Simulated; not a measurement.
# Sc2O4Be4Se4, r2SCAN: a self-consistent calculation at fixed positions

Program: an electronic-structure code (development build), plane waves with its own PAW datasets. The cell is a stack of two films. It was generated, and needn't be a real material.

## Input

Lengths are in Å, energies in eV and positions fractional. Keys for the starting density, mixing and convergence are left out.

```yaml
crystal:
  lattice:
    - [3.540371, 0.056574, -0.04629]
    - [1.721191, -3.064406, -0.088621]
    - [-0.23075, 0.376881, 17.303658]
  atoms:
    - { symbol: Sc, position: [0.130104, 0.04183, 0.084593] }
    - { symbol: Sc, position: [0.469305, 0.368375, 0.266354] }
    - { symbol: O, position: [0.519821, 0.366126, 0.127718] }
    - { symbol: O, position: [0.812808, 0.642968, 0.305219] }
    - { symbol: O, position: [0.862742, 0.713486, 0.04503] }
    - { symbol: O, position: [0.158734, 0.061351, 0.205778] }
    - { symbol: Be, position: [0.46306, 0.448855, 0.438782] }
    - { symbol: Be, position: [0.779304, 0.774872, 0.594838] }
    - { symbol: Be, position: [0.157164, 0.051293, 0.738812] }
    - { symbol: Be, position: [0.446507, 0.414781, 0.894989] }
    - { symbol: Se, position: [0.736618, 0.744323, 0.466859] }
    - { symbol: Se, position: [0.11179, 0.109126, 0.625815] }
    - { symbol: Se, position: [0.453281, 0.380758, 0.776465] }
    - { symbol: Se, position: [0.751527, 0.776415, 0.927411] }
kpoints:
  mp_grid: { grid: [6, 6, 1], shift: [0.5, 0.0, 0.5] }
magnetization:
  spin_polarized: false
scf:
  occupations: { method: methfessel_paxton, width: 0.0832 }
  lower_state_search: "off"
hamiltonian:
  pseudopotentials: { kind: paw }
  xc: r2scan
basis:
  ecutwfc: 500
```

## Result

- Free energy: -28849.0476 eV per cell, -2060.6463 eV per atom (its zero depends on the PAW datasets)
- Energy extrapolated to zero smearing: -28849.0484 eV per cell
- Valence electrons: 118
- k-points at the start of the run: 18
- Spin: not polarised

Electrons near each atom are the smooth valence density's integral over a sphere (radii in Å: Sc 1.40, O 0.95, Be 1.31, Se 1.40). The spheres may overlap, only waves up to 11 Å⁻¹ are summed, and the values aren't ionic charges.

| Atom | Electrons |
|---|---|
| Sc 1 | 10.12 |
| Sc 2 | 9.76 |
| O 3 | 5.65 |
| O 4 | 5.68 |
| O 5 | 5.71 |
| O 6 | 5.65 |
| Be 7 | 2.58 |
| Be 8 | 2.51 |
| Be 9 | 2.82 |
| Be 10 | 2.72 |
| Se 11 | 15.51 |
| Se 12 | 15.57 |
| Se 13 | 15.52 |
| Se 14 | 15.40 |

Long-wave Fourier components of the smooth valence density, as its integral over the cell times exp(-iG·r), in electrons:

| h k l | d, Å | Re | Im |
|---|---|---|---|
| 0 0 1 | 17.287 | 5.93 | 0.40 |
| 0 0 2 | 8.643 | -0.62 | -6.25 |
| 0 0 3 | 5.762 | -3.22 | 1.28 |
| 0 0 4 | 4.322 | 5.42 | 0.66 |
| 0 0 5 | 3.457 | -9.12 | -12.4 |
| 1 0 0 | 3.115 | -2.87 | 10.1 |
| 0 1 0 | 3.089 | 0.70 | 3.86 |
| 1 0 -1 | 3.066 | -6.77 | 2.00 |
| 0 1 -1 | 3.064 | -5.67 | -0.53 |
| 1 0 1 | 3.064 | 1.36 | -1.29 |
| 1 1 0 | 3.028 | -11.6 | -1.38 |
| 0 1 1 | 3.018 | 4.26 | 2.87 |
| 1 1 -1 | 3.006 | 6.25 | 8.65 |
| 1 1 1 | 2.960 | 0.53 | 11.7 |

This state isn't known to be the ground state.
